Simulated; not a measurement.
# Cr2Cl4, a composed functional +U: a self-consistent calculation at fixed positions

Program: an electronic-structure code (development build), plane waves with its own PAW datasets. The cell is strained, with displaced atoms. It was generated, and needn't be a real material.

## Input

Lengths are in Å, energies in eV and positions fractional. Keys for the starting density, mixing and convergence are left out.

```yaml
crystal:
  lattice:
    - [6.022322, -0.006877, -6.7e-05]
    - [-0.007625, 6.688711, -0.022533]
    - [-3.9e-05, -0.011865, 3.507224]
  atoms:
    - { symbol: Cr, position: [0.003782, 0.997052, 0.994935], spin: 3.0 }
    - { symbol: Cr, position: [0.500061, 0.50532, 0.491709], spin: 3.0 }
    - { symbol: Cl, position: [0.275703, 0.360837, 0.020382] }
    - { symbol: Cl, position: [0.71136, 0.639657, 0.010173] }
    - { symbol: Cl, position: [0.779281, 0.146529, 0.50532] }
    - { symbol: Cl, position: [0.212924, 0.875768, 0.498337] }
kpoints:
  mp_grid: { grid: [3, 3, 5], shift: [0.5, 0.0, 0.0] }
magnetization:
  spin_polarized: true
scf:
  occupations: { method: gaussian, width: 0.0525 }
hamiltonian:
  pseudopotentials: { kind: paw }
  xc: { exchange: r2scan, correlation: pbe }
  hubbard:
    sites: [{ species: Cr, l: d, u: 4.79, j: 0.8 }]
    projectors: all-electron-ortho-atomic
basis:
  ecutwfc: 500
```

## Result

- Free energy: -11105.6748 eV per cell, -1850.9458 eV per atom (its zero depends on the PAW datasets)
- Energy extrapolated to zero smearing: -11105.6748 eV per cell
- Valence electrons: 56
- k-points at the start of the run: 23
- Spin: collinear
- Total spin moment of the cell: about 8.0 μB

Electrons near each atom are the smooth valence density's integral over a sphere (radii in Å: Cr 1.40, Cl 1.28). The spheres may overlap, only waves up to 11 Å⁻¹ are summed, and the values aren't ionic charges. The spin moments are the program's own, from other spheres that don't overlap.

| Atom | Electrons | Spin moment, μB |
|---|---|---|
| Cr 1 | 13.04 | 3.40 |
| Cr 2 | 13.02 | 3.41 |
| Cl 3 | 6.33 | -0.02 |
| Cl 4 | 6.36 | -0.01 |
| Cl 5 | 6.32 | -0.02 |
| Cl 6 | 6.38 | -0.01 |

Long-wave Fourier components of the smooth valence density, as the integral over the cell of the density times exp(-iG·r), in electrons:

| h k l | d, Å | Re | Im |
|---|---|---|---|
| 0 1 0 | 6.689 | 0.22 | 0.06 |
| 1 0 0 | 6.022 | 0.07 | -0.32 |
| 1 -1 0 | 4.481 | 25.4 | -0.29 |
| 1 1 0 | 4.470 | 25.0 | -1.09 |
| 0 0 1 | 3.507 | -0.03 | -0.95 |
| 0 2 0 | 3.344 | 17.4 | -0.15 |
| 0 1 -1 | 3.115 | 9.40 | -1.11 |
| 0 1 1 | 3.098 | 9.32 | 1.55 |
| 1 0 -1 | 3.031 | 16.1 | -1.25 |
| 1 0 1 | 3.031 | 15.4 | 0.66 |
| 2 0 0 | 3.011 | 5.88 | -1.33 |
| 1 -2 0 | 2.927 | -12.9 | -2.58 |
| 1 2 0 | 2.921 | 13.1 | 0.28 |
| 1 -1 1 | 2.768 | 9.22 | -0.87 |

This state isn't known to be the ground state.
